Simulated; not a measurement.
# PtF6ZnO, revPBE: a self-consistent calculation at fixed positions

Program: an electronic-structure code (development build), plane waves with its own PAW datasets. The cell is a crystal's, with a point defect. It was generated, and needn't be a real material.

## Input

Lengths are in Å, energies in eV and positions fractional. Keys for the starting density, mixing and convergence are left out.

```yaml
crystal:
  lattice:
    - [2.561489, 4.321779, -0.101003]
    - [-2.53562, 4.306843, 0.002389]
    - [-0.104264, -2.928874, 4.871423]
  atoms:
    - { symbol: Pt, position: [0.988376, 0.987285, 0.974728] }
    - { symbol: F, position: [0.221865, 0.661942, 0.744826] }
    - { symbol: F, position: [0.855298, 0.241935, 0.752052] }
    - { symbol: F, position: [0.654349, 0.85913, 0.727133] }
    - { symbol: F, position: [0.780078, 0.351021, 0.251847] }
    - { symbol: F, position: [0.144005, 0.732553, 0.258841] }
    - { symbol: F, position: [0.369977, 0.107757, 0.20923] }
    - { symbol: Zn, position: [0.495603, 0.500278, 0.516491] }
    - { symbol: O, position: [0.359267, 0.313127, 0.974871] }
kpoints:
  mp_grid: { grid: [4, 4, 4], shift: [0.5, 0.0, 0.0] }
magnetization:
  spin_polarized: false
scf:
  occupations: { method: fermi_dirac }
  lower_state_search: "off"
hamiltonian:
  pseudopotentials: { kind: paw }
  xc: revpbe
basis:
  ecutwfc: 420
```

## Result

- Free energy: -21270.8955 eV per cell, -2363.4328 eV per atom (its zero depends on the PAW datasets)
- Energy extrapolated to zero smearing: -21270.7242 eV per cell
- Valence electrons: 78
- k-points at the start of the run: 32
- Spin: not polarised

Electrons near each atom are the smooth valence density's integral over a sphere (radii in Å: Pt 1.40, F 0.96, Zn 1.40, O 0.95). The spheres may overlap, only waves up to 11 Å⁻¹ are summed, and the values aren't ionic charges.

| Atom | Electrons |
|---|---|
| Pt 1 | 17.80 |
| F 2 | 6.78 |
| F 3 | 6.79 |
| F 4 | 6.85 |
| F 5 | 6.66 |
| F 6 | 6.70 |
| F 7 | 6.71 |
| Zn 8 | 11.65 |
| O 9 | 5.26 |

Long-wave Fourier components of the smooth valence density, as its integral over the cell times exp(-iG·r), in electrons:

| h k l | d, Å | Re | Im |
|---|---|---|---|
| 0 0 1 | 4.835 | 9.46 | 4.20 |
| 0 1 0 | 4.217 | 3.19 | -2.39 |
| 1 1 -1 | 4.160 | 3.20 | 2.02 |
| 1 0 0 | 4.155 | 2.61 | -2.66 |
| 1 0 -1 | 3.838 | 24.0 | -4.96 |
| 0 1 -1 | 3.709 | 25.7 | -6.90 |
| 1 1 0 | 3.672 | 24.7 | 6.40 |
| 0 1 1 | 2.824 | 12.1 | -3.82 |
| 1 1 -2 | 2.806 | 11.3 | -0.14 |
| 1 0 1 | 2.737 | 8.84 | -2.66 |
| 1 -1 0 | 2.547 | 4.35 | -0.74 |
| 2 1 -1 | 2.510 | 8.30 | 2.99 |
| 1 2 -1 | 2.499 | 8.76 | 0.22 |
| 1 0 -2 | 2.474 | -3.46 | -9.36 |

This state isn't known to be the ground state.
